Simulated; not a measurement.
# Cs2Hg2Br6, a composed functional: a self-consistent calculation at fixed positions

Program: an electronic-structure code (development build), plane waves with its own PAW datasets. The cell is strained, with displaced atoms. It was generated, and needn't be a real material.

## Input

Lengths are in Å, energies in eV and positions fractional. Keys for the starting density, mixing and convergence are left out.

```yaml
crystal:
  lattice:
    - [5.69863, 0.01088, -5.754736]
    - [-0.016315, 5.649492, -0.027195]
    - [5.700866, -0.04351, 5.756972]
  atoms:
    - { symbol: Cs, position: [0.000452, 0.01672, 0.005458] }
    - { symbol: Cs, position: [0.48901, 0.015853, 0.503594] }
    - { symbol: Hg, position: [0.992399, 0.502223, 0.489411] }
    - { symbol: Hg, position: [0.494141, 0.518736, 0.995823] }
    - { symbol: Br, position: [0.242189, 0.506718, 0.751084] }
    - { symbol: Br, position: [0.740398, 0.497341, 0.240821] }
    - { symbol: Br, position: [0.002199, 0.001699, 0.506322] }
    - { symbol: Br, position: [0.507887, 0.983959, 0.994125] }
    - { symbol: Br, position: [0.247576, 0.505022, 0.251464] }
    - { symbol: Br, position: [0.747673, 0.47205, 0.735816] }
kpoints:
  mp_grid: { grid: [3, 3, 3], shift: [0.5, 0.5, 0.5] }
magnetization:
  spin_polarized: false
scf:
  occupations: { method: fermi_dirac }
  lower_state_search: "off"
hamiltonian:
  pseudopotentials: { kind: paw }
  xc:
    exchange: { pbe: { weight: 1.0, kappa: 0.673, mu: 0.1795 } }
    correlation: pbesol
basis:
  ecutwfc: 420
```

## Result

- Free energy: -55408.2925 eV per cell, -5540.8293 eV per atom (its zero depends on the PAW datasets)
- Energy extrapolated to zero smearing: -55408.2668 eV per cell
- Valence electrons: 100
- k-points at the start of the run: 14
- Spin: not polarised

Electrons near each atom are the smooth valence density's integral over a sphere (radii in Å: Cs 1.40, Hg 1.40, Br 1.40). The spheres may overlap, only waves up to 11 Å⁻¹ are summed, and the values aren't ionic charges.

| Atom | Electrons |
|---|---|
| Cs 1 | 6.66 |
| Cs 2 | 6.66 |
| Hg 3 | 18.39 |
| Hg 4 | 18.41 |
| Br 5 | 6.01 |
| Br 6 | 6.02 |
| Br 7 | 6.02 |
| Br 8 | 6.04 |
| Br 9 | 6.02 |
| Br 10 | 6.01 |

Long-wave Fourier components of the smooth valence density, as its integral over the cell times exp(-iG·r), in electrons:

| h k l | d, Å | Re | Im |
|---|---|---|---|
| 0 0 1 | 8.101 | -0.19 | -0.35 |
| 1 0 0 | 8.098 | -0.05 | -0.11 |
| 1 0 -1 | 5.756 | -32.8 | 0.66 |
| 1 0 1 | 5.700 | -32.6 | -2.34 |
| 0 1 0 | 5.649 | -32.6 | 0.81 |
| 0 1 -1 | 4.657 | -0.46 | 1.22 |
| 1 1 0 | 4.639 | 1.29 | -2.53 |
| 1 -1 0 | 4.628 | -1.30 | 1.89 |
| 0 1 1 | 4.611 | 0.86 | 3.29 |
| 1 1 -1 | 4.051 | 30.7 | -2.90 |
| 0 0 2 | 4.051 | 30.7 | 1.10 |
| 2 0 0 | 4.049 | 30.7 | 1.42 |
| 1 -1 1 | 4.024 | 30.3 | 5.38 |
| 1 -1 -1 | 4.013 | 30.6 | 5.22 |

This state isn't known to be the ground state.
